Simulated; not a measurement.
# SbBaAg2Se4, a composed functional: a self-consistent calculation at fixed positions

Program: an electronic-structure code (development build), plane waves with its own PAW datasets. The cell is a crystal's, with a point defect. It was generated, and needn't be a real material.

## Input

Lengths are in Å, energies in eV and positions fractional. Keys for the starting density, mixing and convergence are left out.

```yaml
crystal:
  lattice:
    - [-3.628299, 3.673115, 4.226974]
    - [3.620673, -3.715221, 4.257508]
    - [3.664507, 3.750407, -4.26403]
  atoms:
    - { symbol: Sb, position: [0.505687, 0.501492, 0.003668] }
    - { symbol: Ba, position: [0.995426, 0.999532, 0.996395] }
    - { symbol: Ag, position: [0.714166, 0.195945, 0.492693] }
    - { symbol: Ag, position: [0.282917, 0.793298, 0.507968] }
    - { symbol: Se, position: [0.859851, 0.865609, 0.413338] }
    - { symbol: Se, position: [0.47846, 0.476762, 0.62862] }
    - { symbol: Se, position: [0.141026, 0.541139, 0.991127] }
    - { symbol: Se, position: [0.525948, 0.134063, 0.990787] }
kpoints:
  mp_grid: { grid: [3, 3, 4], shift: [0.5, 0.5, 0.5] }
magnetization:
  spin_polarized: false
scf:
  occupations: { method: fermi_dirac }
  lower_state_search: "off"
hamiltonian:
  pseudopotentials: { kind: paw }
  xc: { exchange: { slater: 0.65, rpbe: 0.35 }, correlation: lda }
basis:
  ecutwfc: 420
```

## Result

- Free energy: -49046.8123 eV per cell, -6130.8515 eV per atom (its zero depends on the PAW datasets)
- Energy extrapolated to zero smearing: -49046.7580 eV per cell
- Valence electrons: 127
- k-points at the start of the run: 18
- Spin: not polarised

Electrons near each atom are the smooth valence density's integral over a sphere (radii in Å: Sb 1.40, Ba 1.40, Ag 1.40, Se 1.40). The spheres may overlap, only waves up to 11 Å⁻¹ are summed, and the values aren't ionic charges.

| Atom | Electrons |
|---|---|
| Sb 1 | 13.34 |
| Ba 2 | 7.30 |
| Ag 3 | 17.96 |
| Ag 4 | 17.94 |
| Se 5 | 15.11 |
| Se 6 | 15.10 |
| Se 7 | 15.05 |
| Se 8 | 15.10 |

Long-wave Fourier components of the smooth valence density, as its integral over the cell times exp(-iG·r), in electrons:

| h k l | d, Å | Re | Im |
|---|---|---|---|
| 0 1 -1 | 5.614 | -24.1 | 0.04 |
| 1 0 0 | 5.559 | -22.7 | 0.91 |
| 1 0 -1 | 5.532 | -10.5 | -1.31 |
| 0 1 0 | 5.522 | -4.33 | 2.07 |
| 0 0 1 | 5.225 | -7.84 | 4.40 |
| 1 -1 0 | 5.174 | -8.32 | 0.45 |
| 1 1 -1 | 4.242 | -32.7 | -1.47 |
| 1 -1 1 | 3.712 | 5.52 | -0.42 |
| 1 -1 -1 | 3.643 | 4.39 | -2.86 |
| 1 1 -2 | 3.307 | 35.0 | 40.4 |
| 0 2 -1 | 3.290 | 33.8 | -36.9 |
| 1 1 0 | 3.280 | 35.0 | 35.5 |
| 2 0 -1 | 3.271 | 36.5 | -36.2 |
| 0 1 -2 | 3.102 | 8.95 | -19.1 |

This state isn't known to be the ground state.
